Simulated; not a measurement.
# Ni2LaSi2, a composed functional: a self-consistent calculation at fixed positions

Program: an electronic-structure code (development build), plane waves with its own PAW datasets. The cell is strained, with displaced atoms. It was generated, and needn't be a real material.

## Input

Lengths are in Å, energies in eV and positions fractional. Keys for the starting density, mixing and convergence are left out.

```yaml
crystal:
  lattice:
    - [0.085022, 3.926869, -0.082256]
    - [4.045365, 0.085022, 0.034219]
    - [2.024753, 2.103158, -4.738836]
  atoms:
    - { symbol: Ni, position: [0.769988, 0.251285, 0.490273] }
    - { symbol: Ni, position: [0.249734, 0.733723, 0.500032] }
    - { symbol: La, position: [0.991038, 0.014173, 0.973562] }
    - { symbol: Si, position: [0.365031, 0.354086, 0.265503] }
    - { symbol: Si, position: [0.61467, 0.651512, 0.748303] }
kpoints:
  mp_grid: { grid: [5, 5, 4], shift: [0.5, 0.0, 0.0] }
magnetization:
  spin_polarized: false
scf:
  occupations: { method: fermi_dirac }
  lower_state_search: "off"
hamiltonian:
  pseudopotentials: { kind: paw }
  xc: { exchange: pbe, correlation: pbe }
basis:
  ecutwfc: 420
```

## Result

- Free energy: -19204.4367 eV per cell, -3840.8873 eV per atom (its zero depends on the PAW datasets)
- Energy extrapolated to zero smearing: -19204.3737 eV per cell
- Valence electrons: 55
- k-points at the start of the run: 51
- Spin: not polarised

Electrons near each atom are the smooth valence density's integral over a sphere (radii in Å: Ni 1.38, La 1.40, Si 1.40). The spheres may overlap, only waves up to 11 Å⁻¹ are summed, and the values aren't ionic charges.

| Atom | Electrons |
|---|---|
| Ni 1 | 18.11 |
| Ni 2 | 18.07 |
| La 3 | 8.42 |
| Si 4 | 3.92 |
| Si 5 | 3.81 |

Long-wave Fourier components of the smooth valence density, as its integral over the cell times exp(-iG·r), in electrons:

| h k l | d, Å | Re | Im |
|---|---|---|---|
| 0 0 1 | 4.711 | -25.1 | 0.22 |
| 0 1 0 | 3.740 | 1.77 | -0.54 |
| 0 1 1 | 3.690 | 3.48 | 0.66 |
| 1 0 1 | 3.676 | 2.02 | 1.20 |
| 1 0 0 | 3.568 | 4.81 | 0.03 |
| 1 1 1 | 2.877 | -21.0 | 0.08 |
| 1 -1 0 | 2.756 | -21.0 | 3.50 |
| 1 0 2 | 2.503 | 3.50 | 1.03 |
| 0 1 -1 | 2.502 | 5.75 | -0.64 |
| 1 1 2 | 2.475 | 27.0 | 1.90 |
| 0 1 2 | 2.458 | 3.41 | 0.56 |
| 1 1 0 | 2.436 | 26.4 | -0.45 |
| 1 -1 1 | 2.424 | 26.3 | -1.17 |
| 1 0 -1 | 2.403 | 0.86 | 0.03 |

This state isn't known to be the ground state.
